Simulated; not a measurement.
# H12Se, a composed functional: a self-consistent calculation at fixed positions

Program: an electronic-structure code (development build), plane waves with its own PAW datasets. The cell is a slab in vacuum. It was generated, and needn't be a real material.

## Input

Lengths are in Å, energies in eV and positions fractional. Keys for the starting density, mixing and convergence are left out.

```yaml
crystal:
  lattice:
    - [6.05192, 0.0, 0.0]
    - [-0.882372, -6.06656, 0.0]
    - [0.0, 0.0, 11.700647]
  atoms:
    - { symbol: H, position: [0.373608, 0.080088, 0.133198] }
    - { symbol: H, position: [0.899246, 0.590087, 0.129099] }
    - { symbol: H, position: [0.318527, 0.180128, 0.311658] }
    - { symbol: H, position: [0.793242, 0.68109, 0.306738] }
    - { symbol: Se, position: [0.745106, 0.198649, 0.305053] }
    - { symbol: H, position: [0.125082, 0.541607, 0.291305] }
    - { symbol: H, position: [0.301013, 0.724273, 0.104439] }
    - { symbol: H, position: [0.424226, 0.862796, 0.288087] }
    - { symbol: H, position: [0.482107, 0.461387, 0.159439] }
    - { symbol: H, position: [0.674802, 0.885843, 0.132724] }
    - { symbol: H, position: [0.718413, 0.284575, 0.048539] }
    - { symbol: H, position: [0.134441, 0.316105, 0.126791] }
    - { symbol: H, position: [0.05584, 0.888262, 0.198533] }
kpoints:
  mp_grid: { grid: [3, 3, 1], shift: [0.0, 0.5, 0.0] }
magnetization:
  spin_polarized: false
scf:
  occupations: { method: fermi_dirac }
  lower_state_search: "off"
hamiltonian:
  pseudopotentials: { kind: paw }
  xc: { exchange: r2scan, correlation: pbe }
basis:
  ecutwfc: 500
```

## Result

- Free energy: -5639.1487 eV per cell, -433.7807 eV per atom (its zero depends on the PAW datasets)
- Energy extrapolated to zero smearing: -5639.0655 eV per cell
- Valence electrons: 28
- k-points at the start of the run: 5
- Spin: not polarised

Electrons near each atom are the smooth valence density's integral over a sphere (radii in Å: H 0.66, Se 1.40). The spheres may overlap, only waves up to 11 Å⁻¹ are summed, and the values aren't ionic charges.

| Atom | Electrons |
|---|---|
| H 1 | 0.37 |
| H 2 | 0.38 |
| H 3 | 0.38 |
| H 4 | 0.38 |
| Se 5 | 14.44 |
| H 6 | 0.40 |
| H 7 | 0.38 |
| H 8 | 0.38 |
| H 9 | 0.36 |
| H 10 | 0.38 |
| H 11 | 0.40 |
| H 12 | 0.38 |
| H 13 | 0.38 |

Long-wave Fourier components of the smooth valence density, as its integral over the cell times exp(-iG·r), in electrons:

| h k l | d, Å | Re | Im |
|---|---|---|---|
| 0 0 1 | 11.701 | -1.32 | -23.6 |
| 0 1 0 | 6.067 | 4.03 | -12.5 |
| 1 0 0 | 5.989 | -0.93 | 13.0 |
| 0 0 2 | 5.850 | -13.9 | 5.01 |
| 0 1 1 | 5.386 | -12.9 | 0.18 |
| 0 1 -1 | 5.386 | 9.29 | 7.99 |
| 1 0 1 | 5.331 | 11.5 | -3.79 |
| 1 0 -1 | 5.331 | -11.7 | -5.10 |
| 1 -1 0 | 4.606 | -13.3 | 2.65 |
| 1 -1 1 | 4.286 | 6.12 | 10.3 |
| 1 -1 -1 | 4.286 | 1.00 | -13.0 |
| 0 1 2 | 4.211 | 4.34 | 10.7 |
| 0 1 -2 | 4.211 | -11.0 | 5.22 |
| 1 0 2 | 4.185 | -8.07 | -8.59 |

This state isn't known to be the ground state.
